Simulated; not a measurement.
# Na3F3O3Mo, PBE: a self-consistent calculation at fixed positions

Program: an electronic-structure code (development build), plane waves with its own PAW datasets. The cell is a slab in vacuum. It was generated, and needn't be a real material.

## Input

Lengths are in Å, energies in eV and positions fractional. Keys for the starting density, mixing and convergence are left out.

```yaml
crystal:
  lattice:
    - [5.743442, 0.0, 0.0]
    - [2.884141, 4.974242, 0.0]
    - [0.0, 0.0, 20.94410081]
  atoms:
    - { symbol: Na, position: [0.472629, 0.493959, 0.52960405] }
    - { symbol: F, position: [0.201819, 0.756589, 0.43547036] }
    - { symbol: F, position: [0.118962, 0.899881, 0.55851363] }
    - { symbol: F, position: [0.555623, 0.840682, 0.50939047] }
    - { symbol: O, position: [0.143943, 0.337339, 0.53541745] }
    - { symbol: O, position: [0.287473, 0.176682, 0.4058422] }
    - { symbol: O, position: [0.802443, 0.24657, 0.45714369] }
    - { symbol: Mo, position: [0.148051, 0.117998, 0.47914317] }
    - { symbol: Na, position: [0.770498, 0.847881, 0.41676323] }
    - { symbol: Na, position: [0.858453, 0.722429, 0.5941578] }
kpoints:
  mp_grid: { grid: [4, 4, 1], shift: [0.0, 0.0, 0.0] }
magnetization:
  spin_polarized: false
scf:
  occupations: { method: fermi_dirac }
  lower_state_search: "off"
hamiltonian:
  pseudopotentials: { kind: paw }
  xc: pbe
efield:
  axis: 3
  dipole_correction: true
  amplitude: 0.168
basis:
  ecutwfc: 420
```

## Result

- Free energy: -13548.8170 eV per cell, -1354.8817 eV per atom (its zero depends on the PAW datasets)
- Energy extrapolated to zero smearing: -13548.8168 eV per cell
- Valence electrons: 80
- k-points at the start of the run: 10
- Spin: not polarised

Electrons near each atom are the smooth valence density's integral over a sphere (radii in Å: Na 1.40, F 0.96, O 0.95, Mo 1.40). The spheres may overlap, only waves up to 11 Å⁻¹ are summed, and the values aren't ionic charges.

| Atom | Electrons |
|---|---|
| Na 1 | 8.35 |
| F 2 | 6.69 |
| F 3 | 6.71 |
| F 4 | 6.72 |
| O 5 | 5.79 |
| O 6 | 5.59 |
| O 7 | 5.67 |
| Mo 8 | 13.88 |
| Na 9 | 8.24 |
| Na 10 | 8.24 |

Long-wave Fourier components of the smooth valence density, as its integral over the cell times exp(-iG·r), in electrons:

| h k l | d, Å | Re | Im |
|---|---|---|---|
| 0 0 1 | 20.944 | -74.0 | -3.29 |
| 0 0 2 | 10.472 | 57.9 | 5.47 |
| 0 0 3 | 6.981 | -36.2 | -5.81 |
| 0 0 4 | 5.236 | 14.7 | 4.25 |
| 1 1 0 | 4.979 | -3.81 | -6.59 |
| 0 1 0 | 4.974 | 12.0 | 6.99 |
| 1 0 0 | 4.969 | 9.15 | -9.42 |
| 1 1 1 | 4.844 | 1.21 | 8.01 |
| 1 1 -1 | 4.844 | 3.05 | 6.99 |
| 0 1 1 | 4.840 | -15.1 | -10.7 |
| 0 1 -1 | 4.840 | -6.54 | -0.06 |
| 1 0 1 | 4.835 | -9.76 | 11.2 |
| 1 0 -1 | 4.835 | -5.80 | 7.85 |
| 1 1 2 | 4.497 | 3.70 | -10.6 |

This state isn't known to be the ground state.
